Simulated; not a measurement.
# K4Cu4O8, PBE +U: a self-consistent calculation at fixed positions

Program: an electronic-structure code (development build), plane waves with its own PAW datasets. The cell matches entry 1527505 of the Crystallography Open Database, at 0.963 times its volume per atom.

## Input

Lengths are in Å, energies in eV and positions fractional. Keys for the starting density, mixing and convergence are left out.

```yaml
crystal:
  lattice:
    - [4.31477631, 0.0, 0.0]
    - [0.0, 11.60151524, 0.0]
    - [0.0, 0.0, -5.35150746]
  atoms:
    - { symbol: K, position: [0.0, 0.3, 0.75] }
    - { symbol: K, position: [0.5, 0.8, 0.75] }
    - { symbol: K, position: [0.0, 0.7, 0.25] }
    - { symbol: K, position: [0.5, 0.2, 0.25] }
    - { symbol: Cu, position: [0.0, 0.0, 0.75] }
    - { symbol: Cu, position: [0.5, 0.5, 0.75] }
    - { symbol: Cu, position: [0.0, 0.0, 0.25] }
    - { symbol: Cu, position: [0.5, 0.5, 0.25] }
    - { symbol: O, position: [0.0, 0.106, 0.0] }
    - { symbol: O, position: [0.5, 0.606, 0.0] }
    - { symbol: O, position: [0.0, 0.894, 0.5] }
    - { symbol: O, position: [0.5, 0.394, 0.5] }
    - { symbol: O, position: [0.0, 0.894, 0.0] }
    - { symbol: O, position: [0.5, 0.394, 0.0] }
    - { symbol: O, position: [0.0, 0.106, 0.5] }
    - { symbol: O, position: [0.5, 0.606, 0.5] }
kpoints:
  mp_grid: { grid: [4, 2, 4], shift: [0.0, 0.5, 0.5] }
magnetization:
  spin_polarized: true
scf:
  occupations: { method: fermi_dirac, width: 0.0217 }
hamiltonian:
  pseudopotentials: { kind: paw }
  xc: pbe
  hubbard: { projectors: atomic, sites: [{ species: Cu, l: d, u_eff: 3.52 }] }
basis:
  ecutwfc: 420
```

## Result

- Free energy: -37184.5054 eV per cell, -2324.0316 eV per atom (its zero depends on the PAW datasets)
- Energy extrapolated to zero smearing: -37184.5054 eV per cell
- Valence electrons: 160
- k-points at the start of the run: 6
- Spin: collinear, with every site's spin moment under 0.01 μB

Electrons near each atom are the smooth valence density's integral over a sphere (radii in Å: K 1.40, Cu 1.40, O 0.95). The spheres may overlap, only waves up to 11 Å⁻¹ are summed, and the values aren't ionic charges.

| Atom | Electrons |
|---|---|
| K 1 | 7.88 |
| K 2 | 7.88 |
| K 3 | 7.88 |
| K 4 | 7.88 |
| Cu 5 | 20.04 |
| Cu 6 | 20.04 |
| Cu 7 | 20.04 |
| Cu 8 | 20.04 |
| O 9 | 5.64 |
| O 10 | 5.64 |
| O 11 | 5.64 |
| O 12 | 5.64 |
| O 13 | 5.64 |
| O 14 | 5.64 |
| O 15 | 5.64 |
| O 16 | 5.64 |

Long-wave Fourier components of the smooth valence density, as its integral over the cell times exp(-iG·r), in electrons:

| h k l | d, Å | Re | Im |
|---|---|---|---|
| 0 2 0 | 5.801 | 56.2 | 0.00 |
| 1 1 0 | 4.044 | 89.0 | 0.00 |
| 1 -1 0 | 4.044 | 89.0 | 0.00 |
| 0 2 1 | 3.933 | -14.6 | 0.00 |
| 0 2 -1 | 3.933 | 14.6 | 0.00 |
| 1 1 1 | 3.227 | 20.6 | 0.00 |
| 1 1 -1 | 3.227 | -20.6 | 0.00 |
| 1 -1 1 | 3.227 | -20.6 | 0.00 |
| 1 -1 -1 | 3.227 | 20.6 | 0.00 |
| 0 4 0 | 2.900 | 31.2 | 0.00 |
| 1 3 0 | 2.880 | 57.7 | 0.00 |
| 1 -3 0 | 2.880 | 57.7 | 0.00 |
| 0 0 2 | 2.676 | -39.3 | 0.00 |
| 0 4 1 | 2.550 | 16.3 | 0.00 |

This state isn't known to be the ground state.
